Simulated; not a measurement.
# Ni4Ti4O12, PBE +U: a self-consistent calculation at fixed positions

Program: an electronic-structure code (development build), plane waves with its own PAW datasets. The cell is a known structure type with other elements put in, at an estimated volume. It was generated, and needn't be a real material.

## Input

Lengths are in Å, energies in eV and positions fractional. Keys for the starting density, mixing and convergence are left out.

```yaml
crystal:
  lattice:
    - [0.0, 8.92091815, 0.0]
    - [5.15049793, 0.0, 0.0]
    - [0.0, -2.97363938, 4.61104318]
  atoms:
    - { symbol: Ni, position: [0.2871, 0.0, 0.8613] }
    - { symbol: Ni, position: [0.7871, 0.5, 0.8613] }
    - { symbol: Ni, position: [0.2871, 0.5, 0.3613] }
    - { symbol: Ni, position: [0.7871, 0.0, 0.3613] }
    - { symbol: Ti, position: [0.0, 0.0, 0.0] }
    - { symbol: Ti, position: [0.5, 0.5, 0.0] }
    - { symbol: Ti, position: [0.0, 0.5, 0.5] }
    - { symbol: Ti, position: [0.5, 0.0, 0.5] }
    - { symbol: O, position: [0.2364, 0.8726, 0.1923] }
    - { symbol: O, position: [0.7364, 0.3726, 0.1923] }
    - { symbol: O, position: [0.41425, 0.30525, 0.1923] }
    - { symbol: O, position: [0.91425, 0.80525, 0.1923] }
    - { symbol: O, position: [0.04165, 0.32215, 0.1923] }
    - { symbol: O, position: [0.54165, 0.82215, 0.1923] }
    - { symbol: O, position: [0.04165, 0.17785, 0.6923] }
    - { symbol: O, position: [0.54165, 0.67785, 0.6923] }
    - { symbol: O, position: [0.2364, 0.6274, 0.6923] }
    - { symbol: O, position: [0.7364, 0.1274, 0.6923] }
    - { symbol: O, position: [0.41425, 0.19475, 0.6923] }
    - { symbol: O, position: [0.91425, 0.69475, 0.6923] }
kpoints:
  mp_grid: { grid: [3, 4, 4], shift: [0.0, 0.0, 0.0] }
magnetization:
  spin_polarized: true
scf:
  occupations: { method: fermi_dirac }
hamiltonian:
  pseudopotentials: { kind: paw }
  xc: pbe
  hubbard:
    projectors: all-electron-ortho-atomic
    sites:
      - { species: Ni, l: d, u_eff: 4.9 }
      - { species: Ti, l: d, u_eff: 2.07 }
basis:
  ecutwfc: 420
```

## Result

- Free energy: -40167.4271 eV per cell, -2008.3714 eV per atom (its zero depends on the PAW datasets)
- Energy extrapolated to zero smearing: -40167.4271 eV per cell
- Valence electrons: 192
- k-points at the start of the run: 26 (the crystal's symmetry wasn't imposed)
- Spin: collinear
- Total spin moment of the cell: about 0.0 μB

Electrons near each atom are the smooth valence density's integral over a sphere (radii in Å: Ni 1.38, Ti 1.40, O 0.95). The spheres may overlap, only waves up to 11 Å⁻¹ are summed, and the values aren't ionic charges. The spin moments are the program's own, from other spheres that don't overlap.

| Atom | Electrons | Spin moment, μB |
|---|---|---|
| Ni 1 | 17.40 | -1.67 |
| Ni 2 | 17.40 | -1.67 |
| Ni 3 | 17.40 | 1.67 |
| Ni 4 | 17.40 | 1.67 |
| Ti 5 | 11.74 | 0.01 |
| Ti 6 | 11.74 | 0.01 |
| Ti 7 | 11.74 | -0.01 |
| Ti 8 | 11.74 | -0.01 |
| O 9 | 5.73 | -0.01 |
| O 10 | 5.73 | -0.01 |
| O 11 | 5.73 | -0.01 |
| O 12 | 5.73 | -0.01 |
| O 13 | 5.73 | -0.01 |
| O 14 | 5.73 | -0.01 |
| O 15 | 5.73 | 0.01 |
| O 16 | 5.73 | 0.01 |
| O 17 | 5.73 | 0.01 |
| O 18 | 5.73 | 0.01 |
| O 19 | 5.73 | 0.01 |
| O 20 | 5.73 | 0.01 |

Long-wave Fourier components of the smooth valence density, as the integral over the cell of the density times exp(-iG·r), in electrons:

| h k l | d, Å | Re | Im |
|---|---|---|---|
| 1 1 -1 | 3.749 | -12.2 | -30.5 |
| 1 -1 -1 | 3.749 | -12.2 | -30.5 |
| 2 0 0 | 3.749 | -12.2 | 30.5 |
| 1 1 1 | 2.733 | 50.1 | -42.5 |
| 1 -1 1 | 2.733 | 50.1 | -42.5 |
| 2 0 -2 | 2.733 | 50.1 | 42.5 |
| 0 2 0 | 2.575 | 52.0 | 0.00 |
| 3 1 -1 | 2.575 | 52.0 | 0.00 |
| 3 -1 -1 | 2.575 | 52.0 | 0.00 |
| 0 0 2 | 2.305 | -17.8 | 17.0 |
| 0 2 1 | 2.248 | 31.8 | 12.2 |
| 0 2 -1 | 2.248 | -31.8 | 12.2 |
| 3 1 0 | 2.248 | -31.8 | -12.2 |
| 3 -1 0 | 2.248 | 31.8 | 12.2 |

This state isn't known to be the ground state.
